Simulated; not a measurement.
# Cs2Pb2F6, PBE: a self-consistent calculation at fixed positions

Program: an electronic-structure code (development build), plane waves with its own PAW datasets. The cell is disordered. It was generated, and needn't be a real material.

## Input

Lengths are in Å, energies in eV and positions fractional. Keys for the starting density, mixing and convergence are left out.

```yaml
crystal:
  lattice:
    - [6.250054, 0.536711, 0.183771]
    - [0.806118, 6.594979, 0.298606]
    - [-1.081251, -0.607109, 5.867728]
  atoms:
    - { symbol: Cs, position: [0.555296, 0.201874, 0.108434] }
    - { symbol: Cs, position: [0.965724, 0.643019, 0.911454] }
    - { symbol: Pb, position: [0.047575, 0.113416, 0.716463] }
    - { symbol: Pb, position: [0.412689, 0.776888, 0.591373] }
    - { symbol: F, position: [0.771212, 0.813095, 0.389023] }
    - { symbol: F, position: [0.24261, 0.235667, 0.458046] }
    - { symbol: F, position: [0.557087, 0.694929, 0.147427] }
    - { symbol: F, position: [0.700026, 0.559483, 0.406985] }
    - { symbol: F, position: [0.131345, 0.513426, 0.398715] }
    - { symbol: F, position: [0.037042, 0.266729, 0.199653] }
kpoints:
  mp_grid: { grid: [3, 3, 3], shift: [0.5, 0.5, 0.5] }
magnetization:
  spin_polarized: false
scf:
  occupations: { method: fermi_dirac }
  lower_state_search: "off"
hamiltonian:
  pseudopotentials: { kind: paw }
  xc: pbe
basis:
  ecutwfc: 420
```

## Result

- Free energy: -39997.4222 eV per cell, -3999.7422 eV per atom (its zero depends on the PAW datasets)
- Energy extrapolated to zero smearing: -39997.3578 eV per cell
- Valence electrons: 88
- k-points at the start of the run: 14
- Spin: not polarised

Electrons near each atom are the smooth valence density's integral over a sphere (radii in Å: Cs 1.40, Pb 1.40, F 0.96). The spheres may overlap, only waves up to 11 Å⁻¹ are summed, and the values aren't ionic charges.

| Atom | Electrons |
|---|---|
| Cs 1 | 6.68 |
| Cs 2 | 6.68 |
| Pb 3 | 11.81 |
| Pb 4 | 11.75 |
| F 5 | 6.58 |
| F 6 | 6.58 |
| F 7 | 6.60 |
| F 8 | 6.58 |
| F 9 | 6.57 |
| F 10 | 6.59 |

Long-wave Fourier components of the smooth valence density, as the integral over the cell of the density times exp(-iG·r), in electrons:

| h k l | d, Å | Re | Im |
|---|---|---|---|
| 0 1 0 | 6.500 | -4.15 | 4.94 |
| 1 0 0 | 6.073 | 5.40 | -3.51 |
| 0 0 1 | 5.914 | -17.8 | -8.89 |
| 1 1 0 | 4.952 | -13.3 | -21.0 |
| 1 0 -1 | 4.587 | -8.53 | 0.88 |
| 0 1 -1 | 4.480 | 3.36 | -19.9 |
| 0 1 1 | 4.276 | -0.07 | 6.80 |
| 1 1 -1 | 4.126 | 0.71 | -5.02 |
| 1 -1 0 | 4.056 | 13.7 | 14.5 |
| 1 0 1 | 3.956 | 9.98 | 13.9 |
| 1 1 1 | 3.536 | 9.96 | 20.9 |
| 1 -1 -1 | 3.458 | -10.4 | -3.71 |
| 0 2 0 | 3.250 | -19.7 | -14.9 |
| 1 -1 1 | 3.242 | -3.64 | -9.43 |

This state isn't known to be the ground state.
